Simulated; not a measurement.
# H12Mg4K4, a composed functional: a self-consistent calculation at fixed positions

Program: an electronic-structure code (development build), plane waves with its own PAW datasets. The cell is strained, with displaced atoms. It was generated, and needn't be a real material.

## Input

Lengths are in Å, energies in eV and positions fractional. Keys for the starting density, mixing and convergence are left out.

```yaml
crystal:
  lattice:
    - [8.063669, 3.992563, 0.044589]
    - [-0.054806, 8.094737, -0.023457]
    - [0.028159, -0.011729, 4.150878]
  atoms:
    - { symbol: H, position: [0.011077, 0.245907, 0.463912] }
    - { symbol: H, position: [0.002523, 0.745834, 0.474022] }
    - { symbol: H, position: [0.489344, 0.991373, 0.509531] }
    - { symbol: H, position: [0.50187, 0.501909, 0.505966] }
    - { symbol: H, position: [0.25169, 0.369515, 0.530901] }
    - { symbol: H, position: [0.263636, 0.885165, 0.504221] }
    - { symbol: H, position: [0.766362, 0.117785, 0.499432] }
    - { symbol: H, position: [0.766275, 0.599983, 0.51651] }
    - { symbol: H, position: [0.240806, 0.114146, 0.985959] }
    - { symbol: H, position: [0.230579, 0.654109, 0.968874] }
    - { symbol: H, position: [0.720623, 0.387178, 0.896922] }
    - { symbol: H, position: [0.738122, 0.885737, 0.9787] }
    - { symbol: Mg, position: [0.241753, 0.112469, 0.448871] }
    - { symbol: Mg, position: [0.215697, 0.648759, 0.53694] }
    - { symbol: Mg, position: [0.749573, 0.364275, 0.485724] }
    - { symbol: Mg, position: [0.762469, 0.861197, 0.541911] }
    - { symbol: K, position: [0.998024, 0.986885, 0.976585] }
    - { symbol: K, position: [0.987159, 0.502659, 0.03783] }
    - { symbol: K, position: [0.508192, 0.258501, 0.998517] }
    - { symbol: K, position: [0.521855, 0.735902, 0.007831] }
kpoints:
  mp_grid: { grid: [3, 3, 4], shift: [0.0, 0.5, 0.5] }
magnetization:
  spin_polarized: false
scf:
  occupations: { method: fermi_dirac }
  lower_state_search: "off"
hamiltonian:
  pseudopotentials: { kind: paw }
  xc: { exchange: { b88: 0.67, rpw86: 0.33 }, correlation: lyp }
basis:
  ecutwfc: 420
```

## Result

- Free energy: -14105.9518 eV per cell, -705.2976 eV per atom (its zero depends on the PAW datasets)
- Energy extrapolated to zero smearing: -14105.9518 eV per cell
- Valence electrons: 88
- k-points at the start of the run: 18
- Spin: not polarised

Electrons near each atom are the smooth valence density's integral over a sphere (radii in Å: H 0.66, Mg 1.40, K 1.40). The spheres may overlap, only waves up to 11 Å⁻¹ are summed, and the values aren't ionic charges.

| Atom | Electrons |
|---|---|
| H 1 | 0.69 |
| H 2 | 0.73 |
| H 3 | 0.66 |
| H 4 | 0.66 |
| H 5 | 0.65 |
| H 6 | 0.70 |
| H 7 | 0.69 |
| H 8 | 0.68 |
| H 9 | 0.67 |
| H 10 | 0.69 |
| H 11 | 0.70 |
| H 12 | 0.69 |
| Mg 13 | 9.05 |
| Mg 14 | 9.00 |
| Mg 15 | 9.05 |
| Mg 16 | 8.93 |
| K 17 | 7.87 |
| K 18 | 7.86 |
| K 19 | 7.85 |
| K 20 | 7.85 |

Long-wave Fourier components of the smooth valence density, as its integral over the cell times exp(-iG·r), in electrons:

| h k l | d, Å | Re | Im |
|---|---|---|---|
| 1 0 0 | 8.090 | 3.17 | 2.23 |
| 0 1 0 | 7.278 | 0.43 | 2.31 |
| 1 1 0 | 7.200 | 1.36 | -0.23 |
| 1 -1 0 | 4.516 | 0.09 | -4.95 |
| 2 1 0 | 4.460 | -0.62 | 1.77 |
| 0 0 1 | 4.151 | -9.81 | 0.94 |
| 1 2 0 | 4.047 | -10.3 | -2.22 |
| 2 0 0 | 4.045 | -9.73 | -4.49 |
| 1 0 1 | 3.714 | -5.05 | 0.72 |
| 1 0 -1 | 3.672 | -0.57 | 1.51 |
| 0 2 0 | 3.639 | -2.84 | 0.71 |
| 0 1 -1 | 3.623 | 3.29 | -0.83 |
| 2 2 0 | 3.600 | -1.94 | 3.62 |
| 1 1 1 | 3.598 | -5.91 | 3.72 |

This state isn't known to be the ground state.
